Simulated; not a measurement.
# Tm2Cs2Se6Au2, LDA: a self-consistent calculation at fixed positions

Program: an electronic-structure code (development build), plane waves with its own PAW datasets. The cell is a known structure type with other elements put in, then strained and with its atoms displaced. It was generated, and needn't be a real material.

## Input

Lengths are in Å, energies in eV and positions fractional. Keys for the starting density, mixing and convergence are left out.

```yaml
crystal:
  lattice:
    - [4.069939, 0.009953, -0.038749]
    - [2.015781, -8.0008, 0.097064]
    - [0.10214, 0.159194, -10.88808]
  atoms:
    - { symbol: Tm, position: [0.004605, 0.988941, 0.991888] }
    - { symbol: Tm, position: [0.956503, 0.015265, 0.485854] }
    - { symbol: Cs, position: [0.757525, 0.504688, 0.745001] }
    - { symbol: Cs, position: [0.267389, 0.48038, 0.236509] }
    - { symbol: Se, position: [0.404021, 0.235501, 0.936231] }
    - { symbol: Se, position: [0.605361, 0.746857, 0.453167] }
    - { symbol: Se, position: [0.662291, 0.775582, 0.052962] }
    - { symbol: Se, position: [0.434252, 0.234234, 0.558299] }
    - { symbol: Se, position: [0.0197, 0.899314, 0.758281] }
    - { symbol: Se, position: [0.945908, 0.107633, 0.247989] }
    - { symbol: Au, position: [0.431859, 0.065119, 0.752127] }
    - { symbol: Au, position: [0.524894, 0.930292, 0.24747] }
kpoints:
  mp_grid: { grid: [5, 3, 2], shift: [0.5, 0.5, 0.5] }
magnetization:
  spin_polarized: false
scf:
  occupations: { method: methfessel_paxton, width: 0.1715 }
  lower_state_search: "off"
hamiltonian:
  pseudopotentials: { kind: paw }
  xc: lda
basis:
  ecutwfc: 420
```

## Result

- Free energy: -94414.3633 eV per cell, -7867.8636 eV per atom (its zero depends on the PAW datasets)
- Energy extrapolated to zero smearing: -94414.3658 eV per cell
- Valence electrons: 198
- k-points at the start of the run: 15
- Spin: not polarised

Electrons near each atom are the smooth valence density's integral over a sphere (radii in Å: Tm 1.40, Cs 1.40, Se 1.40, Au 1.40). The spheres may overlap, only waves up to 11 Å⁻¹ are summed, and the values aren't ionic charges.

| Atom | Electrons |
|---|---|
| Tm 1 | 21.00 |
| Tm 2 | 20.95 |
| Cs 3 | 6.68 |
| Cs 4 | 6.69 |
| Se 5 | 15.07 |
| Se 6 | 14.91 |
| Se 7 | 15.16 |
| Se 8 | 15.11 |
| Se 9 | 15.23 |
| Se 10 | 15.18 |
| Au 11 | 18.08 |
| Au 12 | 18.00 |

Long-wave Fourier components of the smooth valence density, as its integral over the cell times exp(-iG·r), in electrons:

| h k l | d, Å | Re | Im |
|---|---|---|---|
| 0 0 1 | 10.883 | 1.62 | 1.19 |
| 0 1 0 | 8.003 | 88.8 | -1.36 |
| 0 1 -1 | 6.539 | -11.5 | 3.45 |
| 0 1 1 | 6.360 | 18.1 | 3.55 |
| 0 0 2 | 5.442 | 10.1 | 5.01 |
| 0 1 -2 | 4.562 | 1.69 | -3.35 |
| 0 1 2 | 4.440 | 3.17 | 8.20 |
| 0 2 0 | 4.002 | 20.3 | -1.11 |
| 1 0 0 | 3.948 | -6.04 | 9.68 |
| 1 1 0 | 3.940 | -3.13 | 7.51 |
| 0 2 -1 | 3.792 | 1.33 | 11.4 |
| 1 0 1 | 3.742 | 21.0 | -6.28 |
| 0 2 1 | 3.721 | 2.19 | 10.2 |
| 1 1 1 | 3.718 | -21.4 | 0.31 |

This state isn't known to be the ground state.
